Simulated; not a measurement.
# Cs2Y2Cu2S6, LDA: a self-consistent calculation at fixed positions

Program: an electronic-structure code (development build), plane waves with its own PAW datasets. The cell is a known structure type with other elements put in, then strained and with its atoms displaced. It was generated, and needn't be a real material.

## Input

Lengths are in Å, energies in eV and positions fractional. Keys for the starting density, mixing and convergence are left out.

```yaml
crystal:
  lattice:
    - [4.04132, -0.015304, -0.031652]
    - [2.048285, -7.609252, -0.028453]
    - [0.081708, -0.018058, -10.528148]
  atoms:
    - { symbol: Cs, position: [0.749834, 0.518797, 0.746175] }
    - { symbol: Cs, position: [0.262648, 0.48811, 0.24947] }
    - { symbol: "Y", position: [0.000203, 0.004353, 0.99618] }
    - { symbol: "Y", position: [0.995885, 0.996745, 0.503653] }
    - { symbol: Cu, position: [0.445, 0.078846, 0.755394] }
    - { symbol: Cu, position: [0.517962, 0.927243, 0.250969] }
    - { symbol: S, position: [0.054192, 0.880054, 0.747388] }
    - { symbol: S, position: [0.952683, 0.120288, 0.241705] }
    - { symbol: S, position: [0.373798, 0.242483, 0.942479] }
    - { symbol: S, position: [0.617092, 0.752843, 0.441696] }
    - { symbol: S, position: [0.618244, 0.758272, 0.057752] }
    - { symbol: S, position: [0.366679, 0.238236, 0.55317] }
kpoints:
  mp_grid: { grid: [5, 3, 2], shift: [0.5, 0.0, 0.0] }
magnetization:
  spin_polarized: false
scf:
  occupations: { method: fermi_dirac }
  lower_state_search: "off"
hamiltonian:
  pseudopotentials: { kind: paw }
  xc: lda
basis:
  ecutwfc: 420
```

## Result

- Free energy: -36844.4764 eV per cell, -3070.3730 eV per atom (its zero depends on the PAW datasets)
- Energy extrapolated to zero smearing: -36844.3087 eV per cell
- Valence electrons: 114
- k-points at the start of the run: 16
- Spin: not polarised

Electrons near each atom are the smooth valence density's integral over a sphere (radii in Å: Cs 1.40, Y 1.40, Cu 1.40, S 1.32). The spheres may overlap, only waves up to 11 Å⁻¹ are summed, and the values aren't ionic charges.

| Atom | Electrons |
|---|---|
| Cs 1 | 6.68 |
| Cs 2 | 6.68 |
| Y 3 | 8.82 |
| Y 4 | 8.80 |
| Cu 5 | 18.43 |
| Cu 6 | 18.42 |
| S 7 | 5.28 |
| S 8 | 5.25 |
| S 9 | 5.27 |
| S 10 | 5.23 |
| S 11 | 5.23 |
| S 12 | 5.24 |

Long-wave Fourier components of the smooth valence density, as its integral over the cell times exp(-iG·r), in electrons:

| h k l | d, Å | Re | Im |
|---|---|---|---|
| 0 0 1 | 10.527 | 0.50 | 0.29 |
| 0 1 0 | 7.601 | 45.1 | -0.36 |
| 0 1 1 | 6.172 | 15.8 | -0.72 |
| 0 1 -1 | 6.153 | -14.3 | -1.19 |
| 0 0 2 | 5.264 | -25.1 | 0.63 |
| 0 1 2 | 4.334 | -9.52 | 0.97 |
| 0 1 -2 | 4.321 | -10.4 | -0.79 |
| 1 1 0 | 3.913 | -22.3 | -3.60 |
| 1 0 0 | 3.898 | -21.6 | -4.03 |
| 0 2 0 | 3.801 | 25.9 | -1.55 |
| 1 1 1 | 3.687 | -5.76 | -1.07 |
| 1 0 1 | 3.673 | 3.96 | 1.37 |
| 1 1 -1 | 3.648 | 5.33 | 0.85 |
| 1 0 -1 | 3.639 | -4.66 | -1.87 |

This state isn't known to be the ground state.
